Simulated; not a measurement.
# Pd4As4Te4, r2SCAN with spin-orbit coupling: a self-consistent calculation at fixed positions

Program: an electronic-structure code (development build), plane waves with its own PAW datasets. The cell is a known structure type with other elements put in, at an estimated volume. It was generated, and needn't be a real material.

## Input

Lengths are in Å, energies in eV and positions fractional. Keys for the starting density, mixing and convergence are left out.

```yaml
crystal:
  lattice:
    - [7.017587, 0.0, 0.0]
    - [0.0, 3.768193, 0.0]
    - [0.0, 0.0, 9.202607]
  atoms:
    - { symbol: Pd, position: [0.22995, 0.25, 0.34109] }
    - { symbol: Pd, position: [0.27005, 0.75, 0.84109] }
    - { symbol: Pd, position: [0.72995, 0.25, 0.15891] }
    - { symbol: Pd, position: [0.77005, 0.75, 0.65891] }
    - { symbol: As, position: [0.09664, 0.25, 0.03949] }
    - { symbol: As, position: [0.40336, 0.75, 0.53949] }
    - { symbol: As, position: [0.59664, 0.25, 0.46051] }
    - { symbol: As, position: [0.90336, 0.75, 0.96051] }
    - { symbol: Te, position: [0.08512, 0.25, 0.64832] }
    - { symbol: Te, position: [0.41488, 0.75, 0.14832] }
    - { symbol: Te, position: [0.58512, 0.25, 0.85168] }
    - { symbol: Te, position: [0.91488, 0.75, 0.35168] }
kpoints:
  mp_grid: { grid: [3, 5, 2], shift: [0.5, 0.0, 0.5] }
magnetization:
  noncollinear: true
  spin_orbit: true
scf:
  occupations: { method: fermi_dirac }
hamiltonian:
  pseudopotentials: { kind: paw_fr }
  xc: r2scan
basis:
  ecutwfc: 500
```

## Result

- Free energy: -75292.4370 eV per cell, -6274.3698 eV per atom (its zero depends on the PAW datasets)
- Energy extrapolated to zero smearing: -75292.3131 eV per cell
- Valence electrons: 196
- k-points at the start of the run: 6
- Spin: spinor wavefunctions, with every site's spin moment under 0.01 μB

Electrons near each atom are the smooth valence density's integral over a sphere (radii in Å: Pd 1.40, As 1.40, Te 1.40). The spheres may overlap, only waves up to 11 Å⁻¹ are summed, and the values aren't ionic charges.

| Atom | Electrons |
|---|---|
| Pd 1 | 17.22 |
| Pd 2 | 17.22 |
| Pd 3 | 17.22 |
| Pd 4 | 17.22 |
| As 5 | 14.10 |
| As 6 | 14.10 |
| As 7 | 14.10 |
| As 8 | 14.10 |
| Te 9 | 14.05 |
| Te 10 | 14.05 |
| Te 11 | 14.05 |
| Te 12 | 14.05 |

Long-wave Fourier components of the smooth valence density, as its integral over the cell times exp(-iG·r), in electrons:

| h k l | d, Å | Re | Im |
|---|---|---|---|
| 1 0 1 | 5.580 | 9.93 | 0.00 |
| 1 0 -1 | 5.580 | 9.93 | 0.00 |
| 0 0 2 | 4.601 | 4.62 | 0.00 |
| 1 0 2 | 3.848 | 15.0 | 0.00 |
| 1 0 -2 | 3.848 | -15.0 | 0.00 |
| 2 0 0 | 3.509 | -14.8 | 0.00 |
| 0 1 1 | 3.487 | -20.5 | 0.00 |
| 0 1 -1 | 3.487 | 20.5 | 0.00 |
| 2 0 1 | 3.279 | 8.13 | 0.00 |
| 2 0 -1 | 3.279 | -8.13 | 0.00 |
| 1 1 1 | 3.123 | 14.9 | 0.00 |
| 1 1 -1 | 3.123 | 14.9 | 0.00 |
| 1 -1 1 | 3.123 | -14.9 | 0.00 |
| 1 -1 -1 | 3.123 | -14.9 | 0.00 |

This state isn't known to be the ground state.
